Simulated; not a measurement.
# Ta2, a composed functional: a self-consistent calculation at fixed positions

Program: an electronic-structure code (development build), plane waves with its own PAW datasets. The system is an isolated atom, molecule or cluster in a periodic box.

## Input

Lengths are in Å, energies in eV and positions fractional. Keys for the starting density, mixing and convergence are left out.

```yaml
crystal:
  lattice:
    - [12.200985, 0.0, 0.0]
    - [0.0, 12.163112, 0.0]
    - [0.0, 0.0, 14.590598]
  atoms:
    - { symbol: Ta, position: [0.564045408, 0.540694236, 0.376624999], spin: 3.0 }
    - { symbol: Ta, position: [0.435954592, 0.459305764, 0.623375001], spin: 3.0 }
kpoints:
  mp_grid: { grid: [1, 1, 1], shift: [0.0, 0.0, 0.0] }
magnetization:
  spin_polarized: true
scf:
  occupations: { method: fermi_dirac }
hamiltonian:
  pseudopotentials: { kind: paw }
  xc: { exchange: pbe, correlation: vwn5 }
basis:
  ecutwfc: 420
```

## Result

- Free energy: -20023.3605 eV per cell, -10011.6803 eV per atom (its zero depends on the PAW datasets)
- Energy extrapolated to zero smearing: -20023.2254 eV per cell
- Valence electrons: 26
- k-points at the start of the run: 1 (the crystal's symmetry wasn't imposed)
- Spin: collinear
- Total spin moment of the cell: about 6.0 μB

Electrons near each atom are the smooth valence density's integral over a sphere (radii in Å: Ta 1.40). The spheres may overlap, only waves up to 11 Å⁻¹ are summed, and the values aren't ionic charges. The spin moments are the program's own, from other spheres that don't overlap.

| Atom | Electrons | Spin moment, μB |
|---|---|---|
| Ta 1 | 10.72 | 2.70 |
| Ta 2 | 10.72 | 2.69 |

Long-wave Fourier components of the smooth valence density, as its integral over the cell times exp(-iG·r), in electrons:

| h k l | d, Å | Re | Im |
|---|---|---|---|
| 0 0 1 | 14.591 | -17.9 | 0.01 |
| 1 0 0 | 12.201 | -22.7 | 0.00 |
| 0 1 0 | 12.163 | -23.8 | 0.00 |
| 1 0 1 | 9.360 | 22.1 | 0.00 |
| 1 0 -1 | 9.360 | 9.15 | 0.00 |
| 0 1 1 | 9.343 | 20.6 | 0.00 |
| 0 1 -1 | 9.343 | 12.3 | 0.00 |
| 1 1 0 | 8.614 | 18.5 | 0.00 |
| 1 -1 0 | 8.614 | 23.1 | 0.00 |
| 1 1 1 | 7.418 | -22.4 | 0.00 |
| 1 1 -1 | 7.418 | -3.16 | 0.00 |
| 1 -1 1 | 7.418 | -18.3 | 0.00 |
| 1 -1 -1 | 7.418 | -13.7 | -0.01 |
| 0 0 2 | 7.295 | 0.53 | 0.00 |

This state isn't known to be the ground state.
